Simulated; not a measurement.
# S6P2Tl2, r2SCAN: a self-consistent calculation at fixed positions

Program: an electronic-structure code (development build), plane waves with its own PAW datasets. The cell is strained, with displaced atoms. It was generated, and needn't be a real material.

## Input

Lengths are in Å, energies in eV and positions fractional. Keys for the starting density, mixing and convergence are left out.

```yaml
crystal:
  lattice:
    - [0.000854, 6.995025, -0.010958]
    - [4.030463, -3.504191, 4.59488]
    - [4.031071, 3.505173, -4.594664]
  atoms:
    - { symbol: S, position: [0.479805, 0.300976, 0.325463] }
    - { symbol: S, position: [0.484904, 0.667356, 0.666354] }
    - { symbol: P, position: [0.334145, 0.314054, 0.669701] }
    - { symbol: P, position: [0.676074, 0.648517, 0.319316] }
    - { symbol: Tl, position: [0.977247, 0.719889, 0.760841] }
    - { symbol: Tl, position: [0.981804, 0.256373, 0.27143] }
    - { symbol: S, position: [0.475025, 0.240443, 0.785759] }
    - { symbol: S, position: [0.994706, 0.205942, 0.745167] }
    - { symbol: S, position: [0.520334, 0.768549, 0.234099] }
    - { symbol: S, position: [0.018691, 0.77067, 0.224902] }
kpoints:
  mp_grid: { grid: [3, 3, 3], shift: [0.0, 0.5, 0.5] }
magnetization:
  spin_polarized: false
scf:
  occupations: { method: fermi_dirac, width: 0.0501 }
  lower_state_search: "off"
hamiltonian:
  pseudopotentials: { kind: paw }
  xc: r2scan
basis:
  ecutwfc: 500
```

## Result

- Free energy: -29873.7446 eV per cell, -2987.3745 eV per atom (its zero depends on the PAW datasets)
- Energy extrapolated to zero smearing: -29873.7446 eV per cell
- Valence electrons: 72
- k-points at the start of the run: 14
- Spin: not polarised

Electrons near each atom are the smooth valence density's integral over a sphere (radii in Å: S 1.32, P 1.39, Tl 1.40). The spheres may overlap, only waves up to 11 Å⁻¹ are summed, and the values aren't ionic charges.

| Atom | Electrons |
|---|---|
| S 1 | 5.56 |
| S 2 | 5.52 |
| P 3 | 5.89 |
| P 4 | 5.63 |
| Tl 5 | 11.11 |
| Tl 6 | 11.11 |
| S 7 | 5.58 |
| S 8 | 5.52 |
| S 9 | 5.37 |
| S 10 | 5.51 |

Long-wave Fourier components of the smooth valence density, as the integral over the cell of the density times exp(-iG·r), in electrons:

| h k l | d, Å | Re | Im |
|---|---|---|---|
| 0 1 0 | 6.057 | -7.25 | -0.84 |
| 0 0 1 | 6.057 | -6.57 | -0.18 |
| 1 -1 1 | 5.572 | 8.28 | -0.89 |
| 1 0 0 | 5.555 | 8.08 | 1.22 |
| 1 0 1 | 5.284 | 9.86 | 0.64 |
| 1 -1 0 | 5.283 | 10.3 | -1.07 |
| 0 1 -1 | 4.589 | 7.45 | 3.56 |
| 0 1 1 | 4.031 | -1.75 | 1.28 |
| 2 -1 1 | 3.498 | 12.9 | 1.99 |
| 1 -1 2 | 3.469 | 1.52 | 0.13 |
| 1 -2 1 | 3.469 | -4.14 | 0.94 |
| 1 1 0 | 3.461 | -1.59 | 0.07 |
| 1 0 -1 | 3.460 | -0.73 | 0.18 |
| 1 0 2 | 3.266 | -13.4 | 0.05 |

This state isn't known to be the ground state.
